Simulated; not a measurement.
# V2Cl2O2, r2SCAN with spin-orbit coupling: a self-consistent calculation at fixed positions

Program: an electronic-structure code (development build), plane waves with its own PAW datasets. The cell is strained, with displaced atoms. It was generated, and needn't be a real material.

## Input

Lengths are in Å, energies in eV and positions fractional. Keys for the starting density, mixing and convergence are left out.

```yaml
crystal:
  lattice:
    - [3.916921, -0.028154, 0.009764]
    - [-0.024579, 3.104497, 0.105795]
    - [0.020433, 0.253588, 7.570766]
  atoms:
    - { symbol: V, position: [0.996575, 0.516956, 0.111976], spin: 2, spin_axis: [-0.28908, 0.70361, 0.64913] }
    - { symbol: V, position: [0.523969, 0.007019, 0.874673], spin: 2, spin_axis: [-0.28908, 0.70361, 0.64913] }
    - { symbol: Cl, position: [0.016285, 0.006092, 0.329018] }
    - { symbol: Cl, position: [0.481618, 0.508911, 0.679292] }
    - { symbol: O, position: [0.041613, 0.043128, 0.950291] }
    - { symbol: O, position: [0.540899, 0.531124, 0.047752] }
kpoints:
  mp_grid: { grid: [5, 6, 3], shift: [0.0, 0.0, 0.0] }
magnetization:
  noncollinear: true
  spin_orbit: true
scf:
  occupations: { method: fermi_dirac }
hamiltonian:
  pseudopotentials: { kind: paw_fr }
  xc: r2scan
basis:
  ecutwfc: 500
```

## Result

- Free energy: -9142.6911 eV per cell, -1523.7819 eV per atom (its zero depends on the PAW datasets)
- Energy extrapolated to zero smearing: -9142.6605 eV per cell
- Valence electrons: 52
- k-points at the start of the run: 90
- Spin: spinor wavefunctions
- Total spin moment of the cell: about (-1.2, 2.8, 2.6) μB

Electrons near each atom are the smooth valence density's integral over a sphere (radii in Å: V 1.40, Cl 1.28, O 0.95). The spheres may overlap, only waves up to 11 Å⁻¹ are summed, and the values aren't ionic charges. The spin moments are the program's own, under a smooth weight round each atom that overlaps its neighbours', so an atom can show some of a neighbour's spin and they needn't add up to the total.

| Atom | Electrons | Spin moment (x, y, z), μB |
|---|---|---|
| V 1 | 12.98 | -0.47, 1.15, 1.06 |
| V 2 | 13.04 | -0.50, 1.22, 1.12 |
| Cl 3 | 6.38 | -0.02, 0.05, 0.05 |
| Cl 4 | 6.49 | -0.04, 0.09, 0.08 |
| O 5 | 5.82 | -0.09, 0.23, 0.21 |
| O 6 | 5.84 | -0.10, 0.23, 0.21 |

Long-wave Fourier components of the smooth valence density, as its integral over the cell times exp(-iG·r), in electrons:

| h k l | d, Å | Re | Im |
|---|---|---|---|
| 0 0 1 | 7.558 | 22.7 | 0.93 |
| 1 0 0 | 3.917 | 0.07 | 0.63 |
| 0 0 2 | 3.779 | 4.36 | 0.56 |
| 1 0 1 | 3.486 | 0.35 | -15.4 |
| 1 0 -1 | 3.469 | 0.34 | 18.3 |
| 0 1 0 | 3.099 | -0.01 | 0.22 |
| 0 1 1 | 2.938 | 0.48 | 7.53 |
| 0 1 -1 | 2.802 | -1.77 | -7.34 |
| 1 0 2 | 2.728 | 1.78 | -5.42 |
| 1 0 -2 | 2.711 | 1.24 | 6.28 |
| 0 0 3 | 2.519 | 1.01 | -1.47 |
| 0 1 2 | 2.480 | 1.21 | 22.3 |
| 1 -1 0 | 2.449 | -1.41 | -0.13 |
| 1 1 0 | 2.412 | -2.35 | -1.91 |

This state isn't known to be the ground state.
